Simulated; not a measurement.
# Li4O8W2, r2SCAN: a self-consistent calculation at fixed positions

Program: an electronic-structure code (development build), plane waves with its own PAW datasets. The cell matches entry 1523083 of the Crystallography Open Database, at 1.040 times its volume per atom.

## Input

Lengths are in Å, energies in eV and positions fractional. Keys for the starting density, mixing and convergence are left out.

```yaml
crystal:
  lattice:
    - [4.941954, 3.012509, 0.0]
    - [4.941954, -3.012509, 0.0]
    - [0.049708, 0.0, -5.058888]
  atoms:
    - { symbol: Li, position: [0.188, 0.464, 0.805] }
    - { symbol: Li, position: [0.536, 0.812, 0.695] }
    - { symbol: Li, position: [0.812, 0.536, 0.195] }
    - { symbol: Li, position: [0.464, 0.188, 0.305] }
    - { symbol: O, position: [0.484, 0.236, 0.621] }
    - { symbol: O, position: [0.764, 0.516, 0.879] }
    - { symbol: O, position: [0.516, 0.764, 0.379] }
    - { symbol: O, position: [0.236, 0.484, 0.121] }
    - { symbol: O, position: [0.031, 0.191, 0.437] }
    - { symbol: O, position: [0.809, 0.969, 0.063] }
    - { symbol: O, position: [0.969, 0.809, 0.563] }
    - { symbol: O, position: [0.191, 0.031, 0.937] }
    - { symbol: W, position: [0.8298, 0.1702, 0.75] }
    - { symbol: W, position: [0.1702, 0.8298, 0.25] }
kpoints:
  mp_grid: { grid: [4, 4, 4], shift: [0.5, 0.5, 0.0] }
magnetization:
  spin_polarized: false
scf:
  occupations: { method: cold, width: 0.0171 }
  lower_state_search: "off"
hamiltonian:
  pseudopotentials: { kind: paw }
  xc: r2scan
basis:
  ecutwfc: 500
```

## Result

- Free energy: -26172.8667 eV per cell, -1869.4905 eV per atom (its zero depends on the PAW datasets)
- Energy extrapolated to zero smearing: -26172.8667 eV per cell
- Valence electrons: 88
- k-points at the start of the run: 22
- Spin: not polarised

Electrons near each atom are the smooth valence density's integral over a sphere (radii in Å: Li 1.40, O 0.95, W 1.40). The spheres may overlap, only waves up to 11 Å⁻¹ are summed, and the values aren't ionic charges.

| Atom | Electrons |
|---|---|
| Li 1 | 4.20 |
| Li 2 | 4.20 |
| Li 3 | 4.20 |
| Li 4 | 4.20 |
| O 5 | 5.72 |
| O 6 | 5.72 |
| O 7 | 5.72 |
| O 8 | 5.72 |
| O 9 | 5.72 |
| O 10 | 5.72 |
| O 11 | 5.72 |
| O 12 | 5.72 |
| W 13 | 12.67 |
| W 14 | 12.67 |

Long-wave Fourier components of the smooth valence density, as the integral over the cell of the density times exp(-iG·r), in electrons:

| h k l | d, Å | Re | Im |
|---|---|---|---|
| 0 1 0 | 5.144 | 12.1 | 0.00 |
| 1 0 0 | 5.144 | 12.1 | 0.00 |
| 1 1 0 | 4.942 | 14.9 | 0.00 |
| 0 1 1 | 3.616 | 11.3 | 0.00 |
| 1 0 1 | 3.616 | -11.3 | 0.00 |
| 0 1 -1 | 3.598 | -19.4 | 0.00 |
| 1 0 -1 | 3.598 | 19.4 | 0.00 |
| 1 -1 0 | 3.013 | 1.10 | 0.00 |
| 1 2 0 | 2.891 | 14.7 | 0.00 |
| 2 1 0 | 2.891 | 14.7 | 0.00 |
| 1 -1 1 | 2.588 | 0.07 | 0.00 |
| 1 -1 -1 | 2.588 | -0.07 | 0.00 |
| 0 2 0 | 2.572 | -4.13 | 0.00 |
| 2 0 0 | 2.572 | -4.13 | 0.00 |

This state isn't known to be the ground state.
